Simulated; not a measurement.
# Mo2Al2B2, a composed functional: a self-consistent calculation at fixed positions

Program: an electronic-structure code (development build), plane waves with its own PAW datasets. The cell is strained, with displaced atoms. It was generated, and needn't be a real material.

## Input

Lengths are in Å, energies in eV and positions fractional. Keys for the starting density, mixing and convergence are left out.

```yaml
crystal:
  lattice:
    - [3.16662, -0.031728, 0.033225]
    - [1.652381, -6.893754, -0.06194]
    - [-0.032087, -0.034847, -3.143958]
  atoms:
    - { symbol: Mo, position: [0.125718, 0.85942, 0.749735], spin: 2.0 }
    - { symbol: Mo, position: [0.945269, 0.177513, 0.22002], spin: -2.0 }
    - { symbol: Al, position: [0.314154, 0.366773, 0.750668] }
    - { symbol: Al, position: [0.726936, 0.563242, 0.26389] }
    - { symbol: B, position: [0.512828, 0.072119, 0.716904] }
    - { symbol: B, position: [0.542211, 0.91705, 0.298646] }
kpoints:
  mp_grid: { grid: [4, 2, 4], shift: [0, 0, 0] }
magnetization:
  spin_polarized: true
scf:
  occupations: { method: fermi_dirac }
hamiltonian:
  pseudopotentials: { kind: paw }
  xc: { preset: r2scan0, exx: 0.171 }
basis:
  ecutwfc: 500
```

## Result

The hybrid ran on the mesh above. Its free energy and density were then corrected to a 6×3×6 mesh, by adding the change that an r2SCAN run showed between the two meshes.

- Free energy: -11328.0746 eV per cell, -1888.0124 eV per atom (its zero depends on the PAW datasets)
- Valence electrons: 40
- k-points at the start of the run: 20
- Spin: collinear
- Total spin moment of the cell: about -0.1 μB

Electrons near each atom are the smooth valence density's integral over a sphere (radii in Å: Mo 1.40, Al 1.40, B 1.15). The spheres may overlap, only waves up to 11 Å⁻¹ are summed, and the values aren't ionic charges. The spin moments are the program's own, from other spheres that don't overlap.

| Atom | Electrons | Spin moment, μB |
|---|---|---|
| Mo 1 | 13.27 | -0.02 |
| Mo 2 | 13.28 | -0.04 |
| Al 3 | 2.91 | 0.00 |
| Al 4 | 2.32 | 0.00 |
| B 5 | 3.58 | 0.00 |
| B 6 | 3.40 | 0.00 |

Long-wave Fourier components of the smooth valence density, as the integral over the cell of the density times exp(-iG·r), in electrons:

| h k l | d, Å | Re | Im |
|---|---|---|---|
| 0 1 0 | 6.875 | 14.3 | -2.23 |
| 0 2 0 | 3.438 | -4.77 | 2.13 |
| 0 0 1 | 3.143 | 0.68 | 0.22 |
| 1 1 0 | 3.099 | 10.7 | -4.53 |
| 1 0 0 | 3.071 | 9.91 | -2.49 |
| 0 1 1 | 2.883 | -10.6 | 0.32 |
| 0 1 -1 | 2.834 | 10.5 | -3.04 |
| 1 2 0 | 2.630 | 0.66 | -0.52 |
| 1 -1 0 | 2.580 | -1.45 | 0.23 |
| 0 2 1 | 2.346 | -9.45 | 1.48 |
| 0 2 -1 | 2.294 | 7.33 | -3.26 |
| 0 3 0 | 2.292 | -9.79 | 3.69 |
| 1 0 -1 | 2.225 | -4.12 | 1.55 |
| 1 1 -1 | 2.224 | 5.66 | -2.22 |

This state isn't known to be the ground state. The atoms' spin moments are those before the correction to the finer mesh.
